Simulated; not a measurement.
# In2Pr2Ag4, LDA: a self-consistent calculation at fixed positions

Program: an electronic-structure code (development build), plane waves with its own PAW datasets. The cell is disordered. It was generated, and needn't be a real material.

## Input

Lengths are in Å, energies in eV and positions fractional. Keys for the starting density, mixing and convergence are left out.

```yaml
crystal:
  lattice:
    - [6.20241, -0.216234, -0.336368]
    - [1.84188, 6.156405, 0.143359]
    - [0.732821, 0.128089, 5.172167]
  atoms:
    - { symbol: In, position: [0.119158, 0.506816, 0.972995] }
    - { symbol: In, position: [0.691799, 0.224094, 0.155661] }
    - { symbol: Pr, position: [0.180299, 0.974068, 0.026961] }
    - { symbol: Pr, position: [0.883961, 0.718128, 0.477664] }
    - { symbol: Ag, position: [0.143407, 0.238095, 0.50466] }
    - { symbol: Ag, position: [0.562298, 0.126497, 0.698488] }
    - { symbol: Ag, position: [0.643523, 0.651882, 0.006203] }
    - { symbol: Ag, position: [0.400228, 0.534945, 0.436354] }
kpoints:
  mp_grid: { grid: [3, 3, 4], shift: [0.5, 0.5, 0.0] }
magnetization:
  spin_polarized: false
scf:
  occupations: { method: fermi_dirac }
  lower_state_search: "off"
hamiltonian:
  pseudopotentials: { kind: paw }
  xc: lda
basis:
  ecutwfc: 420
```

## Result

- Free energy: -54249.4707 eV per cell, -6781.1838 eV per atom (its zero depends on the PAW datasets)
- Energy extrapolated to zero smearing: -54248.9547 eV per cell
- Valence electrons: 128
- k-points at the start of the run: 19
- Spin: not polarised

Electrons near each atom are the smooth valence density's integral over a sphere (radii in Å: In 1.40, Pr 1.40, Ag 1.40). The spheres may overlap, only waves up to 11 Å⁻¹ are summed, and the values aren't ionic charges.

| Atom | Electrons |
|---|---|
| In 1 | 11.56 |
| In 2 | 11.51 |
| Pr 3 | 10.43 |
| Pr 4 | 10.43 |
| Ag 5 | 18.09 |
| Ag 6 | 18.07 |
| Ag 7 | 18.12 |
| Ag 8 | 18.09 |

Long-wave Fourier components of the smooth valence density, as its integral over the cell times exp(-iG·r), in electrons:

| h k l | d, Å | Re | Im |
|---|---|---|---|
| 0 1 0 | 6.207 | -14.6 | -10.4 |
| 1 0 0 | 6.002 | -13.4 | -3.13 |
| 0 0 1 | 5.195 | -4.04 | -0.88 |
| 1 1 0 | 4.968 | -8.15 | 5.46 |
| 0 1 1 | 4.121 | 7.09 | 28.7 |
| 1 0 1 | 4.064 | -0.73 | 11.0 |
| 1 -1 0 | 3.866 | 12.9 | 4.74 |
| 0 1 -1 | 3.859 | -4.88 | 4.42 |
| 1 0 -1 | 3.805 | -0.27 | 21.3 |
| 1 1 1 | 3.802 | -4.43 | -33.1 |
| 1 1 -1 | 3.411 | 11.4 | 3.03 |
| 0 2 0 | 3.104 | -5.14 | -36.2 |
| 1 -1 1 | 3.103 | -8.67 | -20.6 |
| 1 -1 -1 | 3.099 | -17.9 | -0.11 |

This state isn't known to be the ground state.
